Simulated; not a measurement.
# Ni2C2O6, PBE +U: a self-consistent calculation at fixed positions

Program: an electronic-structure code (development build), plane waves with its own PAW datasets. The cell is a known structure type with other elements put in, then strained and with its atoms displaced. It was generated, and needn't be a real material.

## Input

Lengths are in Å, energies in eV and positions fractional. Keys for the starting density, mixing and convergence are left out.

```yaml
crystal:
  lattice:
    - [4.58822, -0.075549, 0.020368]
    - [-2.359537, 4.023698, -0.033257]
    - [0.06541, -2.685783, 5.19204]
  atoms:
    - { symbol: Ni, position: [0.025655, 0.001861, 0.989119] }
    - { symbol: Ni, position: [0.509866, 0.980892, 0.482379] }
    - { symbol: C, position: [0.250348, 0.484239, 0.738428] }
    - { symbol: C, position: [0.74955, 0.490173, 0.265475] }
    - { symbol: O, position: [0.989366, 0.24066, 0.761334] }
    - { symbol: O, position: [0.53373, 0.491684, 0.728826] }
    - { symbol: O, position: [0.231476, 0.822877, 0.770903] }
    - { symbol: O, position: [0.012441, 0.764754, 0.240912] }
    - { symbol: O, position: [0.491559, 0.536463, 0.264873] }
    - { symbol: O, position: [0.748646, 0.203093, 0.243326] }
kpoints:
  mp_grid: { grid: [5, 5, 4], shift: [0.5, 0.0, 0.0] }
magnetization:
  spin_polarized: true
scf:
  occupations: { method: cold, width: 0.0148 }
hamiltonian:
  pseudopotentials: { kind: paw }
  xc: pbe
  hubbard:
    projectors: atomic
    sites: [{ species: Ni, l: d, u: 2.84, j: 0.69 }]
basis:
  ecutwfc: 420
```

## Result

- Free energy: -15579.4484 eV per cell, -1557.9448 eV per atom (its zero depends on the PAW datasets)
- Energy extrapolated to zero smearing: -15579.4484 eV per cell
- Valence electrons: 80
- k-points at the start of the run: 51
- Spin: collinear
- Total spin moment of the cell: about 0.0 μB

Electrons near each atom are the smooth valence density's integral over a sphere (radii in Å: Ni 1.38, C 1.06, O 0.95). The spheres may overlap, only waves up to 11 Å⁻¹ are summed, and the values aren't ionic charges. The spin moments are the program's own, from other spheres that don't overlap.

| Atom | Electrons | Spin moment, μB |
|---|---|---|
| Ni 1 | 17.72 | -1.52 |
| Ni 2 | 17.46 | 1.58 |
| C 3 | 5.62 | 0.00 |
| C 4 | 5.86 | 0.00 |
| O 5 | 6.08 | -0.01 |
| O 6 | 5.94 | -0.01 |
| O 7 | 5.75 | -0.01 |
| O 8 | 5.96 | 0.02 |
| O 9 | 5.97 | 0.00 |
| O 10 | 5.96 | 0.01 |

Long-wave Fourier components of the smooth valence density, as the integral over the cell of the density times exp(-iG·r), in electrons:

| h k l | d, Å | Re | Im |
|---|---|---|---|
| 0 0 1 | 5.176 | -0.04 | -0.74 |
| 1 -1 0 | 3.891 | 0.81 | -0.81 |
| 0 1 -1 | 3.869 | -0.30 | -1.54 |
| 1 0 0 | 3.802 | 0.45 | -0.75 |
| 1 -1 1 | 3.598 | 19.2 | -1.48 |
| 0 1 0 | 3.529 | 18.7 | 1.79 |
| 1 0 -1 | 3.497 | 17.5 | -7.00 |
| 0 1 -2 | 2.796 | 34.3 | -3.96 |
| 1 -1 -1 | 2.779 | 29.7 | -7.37 |
| 1 0 1 | 2.761 | 37.4 | -0.45 |
| 0 0 2 | 2.588 | -2.41 | 5.07 |
| 1 -1 2 | 2.476 | -0.84 | -0.69 |
| 0 1 1 | 2.436 | 3.40 | -1.51 |
| 1 0 -2 | 2.432 | -1.63 | -1.30 |

This state isn't known to be the ground state.
